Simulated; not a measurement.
# Si2DyAu2, PBE: a self-consistent calculation at fixed positions

Program: an electronic-structure code (development build), plane waves with its own PAW datasets. The cell is strained, with displaced atoms. It was generated, and needn't be a real material.

## Input

Lengths are in Å, energies in eV and positions fractional. Keys for the starting density, mixing and convergence are left out.

```yaml
crystal:
  lattice:
    - [-0.03027, 4.323012, 0.016589]
    - [4.340564, -0.03027, -0.012754]
    - [2.170492, 2.126411, -5.192594]
  atoms:
    - { symbol: Si, position: [0.415968, 0.415467, 0.193511] }
    - { symbol: Si, position: [0.61985, 0.605283, 0.770181] }
    - { symbol: Dy, position: [0.02048, 0.00917, 0.981424], spin: 5.0 }
    - { symbol: Au, position: [0.761151, 0.253044, 0.495867] }
    - { symbol: Au, position: [0.26794, 0.744496, 0.480281] }
kpoints:
  mp_grid: { grid: [5, 5, 4], shift: [0.0, 0.5, 0.5] }
magnetization:
  spin_polarized: true
scf:
  occupations: { method: gaussian, width: 0.0946 }
hamiltonian:
  pseudopotentials: { kind: paw }
  xc: pbe
basis:
  ecutwfc: 420
```

## Result

- Free energy: -38178.3135 eV per cell, -7635.6627 eV per atom (its zero depends on the PAW datasets)
- Energy extrapolated to zero smearing: -38178.2945 eV per cell
- Valence electrons: 66
- k-points at the start of the run: 50
- Spin: collinear
- Total spin moment of the cell: about 4.5 μB

Electrons near each atom are the smooth valence density's integral over a sphere (radii in Å: Si 1.40, Dy 1.40, Au 1.40). The spheres may overlap, only waves up to 11 Å⁻¹ are summed, and the values aren't ionic charges. The spin moments are the program's own, from other spheres that don't overlap.

| Atom | Electrons | Spin moment, μB |
|---|---|---|
| Si 1 | 3.52 | -0.01 |
| Si 2 | 3.56 | -0.01 |
| Dy 3 | 17.73 | 4.57 |
| Au 4 | 17.93 | 0.00 |
| Au 5 | 17.93 | 0.00 |

Long-wave Fourier components of the smooth valence density, as its integral over the cell times exp(-iG·r), in electrons:

| h k l | d, Å | Re | Im |
|---|---|---|---|
| 0 0 1 | 5.194 | -14.1 | -0.31 |
| 0 1 1 | 4.013 | 14.1 | 0.92 |
| 1 0 0 | 4.002 | 11.0 | -1.51 |
| 0 1 0 | 3.997 | 10.9 | -0.66 |
| 1 0 1 | 3.980 | 11.1 | -0.17 |
| 1 -1 0 | 3.084 | -8.77 | 1.36 |
| 1 1 1 | 3.042 | -8.84 | -0.82 |
| 0 1 2 | 2.715 | 9.48 | 1.73 |
| 1 0 -1 | 2.713 | 13.3 | -3.19 |
| 0 1 -1 | 2.699 | 11.4 | -2.06 |
| 1 0 2 | 2.693 | 13.7 | 1.37 |
| 1 -1 -1 | 2.663 | 32.0 | -5.79 |
| 1 -1 1 | 2.641 | 32.4 | 0.05 |
| 1 1 0 | 2.626 | 32.0 | -3.89 |

This state isn't known to be the ground state. An open f shell has many self-consistent states, and a run often ends in a higher one.
